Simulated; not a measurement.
# Si2Fe4O8, r2SCAN: a self-consistent calculation at fixed positions

Program: an electronic-structure code (development build), plane waves with its own PAW datasets. The cell is a known structure type with other elements put in, at an estimated volume. It was generated, and needn't be a real material.

## Input

Lengths are in Å, energies in eV and positions fractional. Keys for the starting density, mixing and convergence are left out.

```yaml
crystal:
  lattice:
    - [0.0, 4.196035, 4.196035]
    - [4.196035, 0.0, 4.196035]
    - [4.196035, 4.196035, 0.0]
  atoms:
    - { symbol: Si, position: [0.125, 0.125, 0.125] }
    - { symbol: Si, position: [0.875, 0.875, 0.875] }
    - { symbol: Fe, position: [0.5, 0.5, 0.5] }
    - { symbol: Fe, position: [0.0, 0.5, 0.5] }
    - { symbol: Fe, position: [0.5, 0.5, 0.0] }
    - { symbol: Fe, position: [0.5, 0.0, 0.5] }
    - { symbol: O, position: [0.2466, 0.2466, 0.2466] }
    - { symbol: O, position: [0.2398, 0.7534, 0.7534] }
    - { symbol: O, position: [0.2466, 0.2466, 0.7602] }
    - { symbol: O, position: [0.7534, 0.2398, 0.7534] }
    - { symbol: O, position: [0.7602, 0.2466, 0.2466] }
    - { symbol: O, position: [0.7534, 0.7534, 0.7534] }
    - { symbol: O, position: [0.2466, 0.7602, 0.2466] }
    - { symbol: O, position: [0.7534, 0.7534, 0.2398] }
kpoints:
  mp_grid: { grid: [4, 4, 4], shift: [0.0, 0.0, 0.0] }
magnetization:
  spin_polarized: false
scf:
  occupations: { method: fermi_dirac }
  lower_state_search: "off"
hamiltonian:
  pseudopotentials: { kind: paw }
  xc: r2scan
basis:
  ecutwfc: 500
```

## Result

- Free energy: -23770.0974 eV per cell, -1697.8641 eV per atom (its zero depends on the PAW datasets)
- Energy extrapolated to zero smearing: -23770.0925 eV per cell
- Valence electrons: 120
- k-points at the start of the run: 8
- Spin: not polarised

Electrons near each atom are the smooth valence density's integral over a sphere (radii in Å: Si 1.40, Fe 1.40, O 0.95). The spheres may overlap, only waves up to 11 Å⁻¹ are summed, and the values aren't ionic charges.

| Atom | Electrons |
|---|---|
| Si 1 | 5.06 |
| Si 2 | 5.06 |
| Fe 3 | 15.57 |
| Fe 4 | 15.57 |
| Fe 5 | 15.57 |
| Fe 6 | 15.57 |
| O 7 | 5.75 |
| O 8 | 5.75 |
| O 9 | 5.75 |
| O 10 | 5.75 |
| O 11 | 5.75 |
| O 12 | 5.75 |
| O 13 | 5.75 |
| O 14 | 5.75 |

Long-wave Fourier components of the smooth valence density, as its integral over the cell times exp(-iG·r), in electrons:

| h k l | d, Å | Re | Im |
|---|---|---|---|
| 0 0 1 | 4.845 | -23.1 | 0.00 |
| 0 1 0 | 4.845 | -23.1 | 0.00 |
| 1 0 0 | 4.845 | -23.1 | 0.00 |
| 1 1 1 | 4.845 | 23.1 | 0.00 |
| 1 2 1 | 2.967 | -1.63 | 0.00 |
| 2 1 1 | 2.967 | -1.63 | 0.00 |
| 0 1 -1 | 2.967 | 1.63 | 0.00 |
| 1 0 -1 | 2.967 | 1.63 | 0.00 |
| 1 1 2 | 2.967 | -1.63 | 0.00 |
| 1 -1 0 | 2.967 | 1.63 | 0.00 |
| 1 2 2 | 2.530 | -21.5 | 0.00 |
| 2 1 2 | 2.530 | -21.5 | 0.00 |
| 0 1 2 | 2.530 | -21.5 | 0.00 |
| 0 2 1 | 2.530 | -21.5 | 0.00 |

This state isn't known to be the ground state.
